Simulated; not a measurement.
# LiGeIn, r2SCAN: a self-consistent calculation at fixed positions

Program: an electronic-structure code (development build), plane waves with its own PAW datasets. The cell is a known structure type with other elements put in, at an estimated volume. It was generated, and needn't be a real material.

## Input

Lengths are in Å, energies in eV and positions fractional. Keys for the starting density, mixing and convergence are left out.

```yaml
crystal:
  lattice:
    - [0.0, 3.231646, 3.231646]
    - [3.231646, 0.0, 3.231646]
    - [3.231646, 3.231646, 0.0]
  atoms:
    - { symbol: Li, position: [0.5, 0.5, 0.5] }
    - { symbol: Ge, position: [0.0, 0.0, 0.0] }
    - { symbol: In, position: [0.25, 0.25, 0.25] }
kpoints:
  mp_grid: { grid: [5, 5, 5], shift: [0.0, 0.0, 0.0] }
magnetization:
  spin_polarized: false
scf:
  occupations: { method: gaussian, width: 0.1777 }
  lower_state_search: "off"
hamiltonian:
  pseudopotentials: { kind: paw }
  xc: r2scan
basis:
  ecutwfc: 500
```

## Result

- Free energy: -10120.3056 eV per cell, -3373.4352 eV per atom (its zero depends on the PAW datasets)
- Energy extrapolated to zero smearing: -10120.3023 eV per cell
- Valence electrons: 30
- k-points at the start of the run: 10
- Spin: not polarised

Electrons near each atom are the smooth valence density's integral over a sphere (radii in Å: Li 1.40, Ge 1.40, In 1.40). The spheres may overlap, only waves up to 11 Å⁻¹ are summed, and the values aren't ionic charges.

| Atom | Electrons |
|---|---|
| Li 1 | 2.59 |
| Ge 2 | 12.78 |
| In 3 | 11.55 |

Long-wave Fourier components of the smooth valence density, as its integral over the cell times exp(-iG·r), in electrons:

| h k l | d, Å | Re | Im |
|---|---|---|---|
| 0 1 0 | 3.732 | 8.84 | -8.92 |
| 1 0 0 | 3.732 | 8.84 | -8.92 |
| 0 0 1 | 3.732 | 8.84 | -8.92 |
| 1 1 1 | 3.732 | 8.84 | 8.92 |
| 0 1 1 | 3.232 | 3.89 | 0.00 |
| 1 0 1 | 3.232 | 3.89 | 0.00 |
| 1 1 0 | 3.232 | 3.89 | 0.00 |
| 0 1 -1 | 2.285 | 15.3 | 0.00 |
| 1 0 -1 | 2.285 | 15.3 | 0.00 |
| 1 2 1 | 2.285 | 15.3 | 0.00 |
| 1 -1 0 | 2.285 | 15.3 | 0.00 |
| 2 1 1 | 2.285 | 15.3 | 0.00 |
| 1 1 2 | 2.285 | 15.3 | 0.00 |
| 0 2 1 | 1.949 | 5.61 | 4.50 |

This state isn't known to be the ground state.
